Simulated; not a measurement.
# O4Cl2Cd2Bi2, r2SCAN: a self-consistent calculation at fixed positions

Program: an electronic-structure code (development build), plane waves with its own PAW datasets. The cell is disordered. It was generated, and needn't be a real material.

## Input

Lengths are in Å, energies in eV and positions fractional. Keys for the starting density, mixing and convergence are left out.

```yaml
crystal:
  lattice:
    - [5.866957, 0.941412, -0.855724]
    - [-0.343284, 5.294399, 4.383291]
    - [-0.256405, -1.69697, 4.884423]
  atoms:
    - { symbol: O, position: [0.707375, 0.459944, 0.027741] }
    - { symbol: O, position: [0.392745, 0.438917, 0.628758] }
    - { symbol: O, position: [0.153551, 0.149832, 0.505674] }
    - { symbol: O, position: [0.845603, 0.754277, 0.259678] }
    - { symbol: Cl, position: [0.410186, 0.231576, 0.223526] }
    - { symbol: Cl, position: [0.139096, 0.982566, 0.082282] }
    - { symbol: Cd, position: [0.612073, 0.824057, 0.588398] }
    - { symbol: Cd, position: [0.415317, 0.658084, 0.1228] }
    - { symbol: Bi, position: [0.679021, 0.125514, 0.906482] }
    - { symbol: Bi, position: [0.024517, 0.485233, 0.767112] }
kpoints:
  mp_grid: { grid: [3, 3, 4], shift: [0.5, 0.5, 0.0] }
magnetization:
  spin_polarized: false
scf:
  occupations: { method: gaussian, width: 0.0633 }
  lower_state_search: "off"
hamiltonian:
  pseudopotentials: { kind: paw }
  xc: r2scan
basis:
  ecutwfc: 500
```

## Result

- Free energy: -45786.8306 eV per cell, -4578.6831 eV per atom (its zero depends on the PAW datasets)
- Energy extrapolated to zero smearing: -45786.8179 eV per cell
- Valence electrons: 108
- k-points at the start of the run: 19
- Spin: not polarised

Electrons near each atom are the smooth valence density's integral over a sphere (radii in Å: O 0.95, Cl 1.28, Cd 1.40, Bi 1.40). The spheres may overlap, only waves up to 11 Å⁻¹ are summed, and the values aren't ionic charges.

| Atom | Electrons |
|---|---|
| O 1 | 5.41 |
| O 2 | 5.42 |
| O 3 | 5.26 |
| O 4 | 5.40 |
| Cl 5 | 6.16 |
| Cl 6 | 6.20 |
| Cd 7 | 18.53 |
| Cd 8 | 18.51 |
| Bi 9 | 12.53 |
| Bi 10 | 12.52 |

Long-wave Fourier components of the smooth valence density, as its integral over the cell times exp(-iG·r), in electrons:

| h k l | d, Å | Re | Im |
|---|---|---|---|
| 0 1 0 | 6.428 | -6.09 | 13.3 |
| 1 0 0 | 5.822 | -22.4 | 5.91 |
| 0 0 1 | 4.702 | 9.42 | 4.28 |
| 0 1 1 | 4.671 | 1.39 | -7.61 |
| 1 1 0 | 4.473 | -7.72 | -4.46 |
| 1 0 -1 | 4.190 | 9.49 | -7.10 |
| 1 -1 0 | 4.173 | 4.34 | 22.0 |
| 1 -1 -1 | 4.040 | -5.36 | 8.63 |
| 1 1 1 | 3.345 | 20.8 | -14.3 |
| 1 0 1 | 3.288 | -10.9 | 6.50 |
| 0 1 -1 | 3.278 | -15.8 | -2.94 |
| 0 2 1 | 3.247 | -3.82 | -4.90 |
| 0 2 0 | 3.214 | -4.37 | -6.96 |
| 1 1 -1 | 3.146 | 30.8 | 18.5 |

This state isn't known to be the ground state.
